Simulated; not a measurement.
# Ga2B2O6, r2SCAN: a self-consistent calculation at fixed positions

Program: an electronic-structure code (development build), plane waves with its own PAW datasets. The cell is strained, with displaced atoms. It was generated, and needn't be a real material.

## Input

Lengths are in Å, energies in eV and positions fractional. Keys for the starting density, mixing and convergence are left out.

```yaml
crystal:
  lattice:
    - [2.292084, 3.85148, 0.013349]
    - [-2.343822, 3.881351, -0.077573]
    - [0.111392, -2.616006, 4.72321]
  atoms:
    - { symbol: Ga, position: [0.998625, 0.990181, 0.991845] }
    - { symbol: Ga, position: [0.499012, 0.480911, 0.490123] }
    - { symbol: B, position: [0.25054, 0.226292, 0.738461] }
    - { symbol: B, position: [0.736897, 0.756688, 0.276169] }
    - { symbol: O, position: [0.552104, 0.949201, 0.765735] }
    - { symbol: O, position: [0.241134, 0.543867, 0.751538] }
    - { symbol: O, position: [0.957383, 0.246398, 0.740716] }
    - { symbol: O, position: [0.435327, 0.049876, 0.250513] }
    - { symbol: O, position: [0.765732, 0.445037, 0.256566] }
    - { symbol: O, position: [0.040269, 0.750345, 0.241815] }
kpoints:
  mp_grid: { grid: [5, 5, 4], shift: [0.5, 0.5, 0.5] }
magnetization:
  spin_polarized: false
scf:
  occupations: { method: fermi_dirac }
  lower_state_search: "off"
hamiltonian:
  pseudopotentials: { kind: paw }
  xc: r2scan
basis:
  ecutwfc: 500
```

## Result

- Free energy: -11312.0576 eV per cell, -1131.2058 eV per atom (its zero depends on the PAW datasets)
- Energy extrapolated to zero smearing: -11312.0576 eV per cell
- Valence electrons: 68
- k-points at the start of the run: 50
- Spin: not polarised

Electrons near each atom are the smooth valence density's integral over a sphere (radii in Å: Ga 1.40, B 1.15, O 0.95). The spheres may overlap, only waves up to 11 Å⁻¹ are summed, and the values aren't ionic charges.

| Atom | Electrons |
|---|---|
| Ga 1 | 12.88 |
| Ga 2 | 12.68 |
| B 3 | 5.88 |
| B 4 | 5.33 |
| O 5 | 6.00 |
| O 6 | 5.98 |
| O 7 | 6.06 |
| O 8 | 5.99 |
| O 9 | 6.03 |
| O 10 | 5.92 |

Long-wave Fourier components of the smooth valence density, as the integral over the cell of the density times exp(-iG·r), in electrons:

| h k l | d, Å | Re | Im |
|---|---|---|---|
| 0 0 1 | 4.699 | -0.11 | -0.10 |
| 1 0 0 | 3.831 | 1.03 | -0.34 |
| 0 1 0 | 3.803 | 0.42 | -0.86 |
| 1 1 -1 | 3.744 | 0.26 | 0.36 |
| 0 1 -1 | 3.541 | 13.2 | 1.22 |
| 1 0 -1 | 3.410 | 12.1 | -1.01 |
| 1 1 0 | 3.367 | 11.3 | 1.28 |
| 1 0 1 | 2.664 | 21.4 | 0.62 |
| 1 1 -2 | 2.625 | 22.3 | 1.32 |
| 0 1 1 | 2.589 | 21.7 | 3.10 |
| 0 1 -2 | 2.351 | 0.31 | -0.33 |
| 0 0 2 | 2.349 | -8.28 | 2.24 |
| 1 -1 0 | 2.316 | 6.50 | -1.36 |
| 1 0 -2 | 2.268 | -0.04 | 1.92 |

This state isn't known to be the ground state.
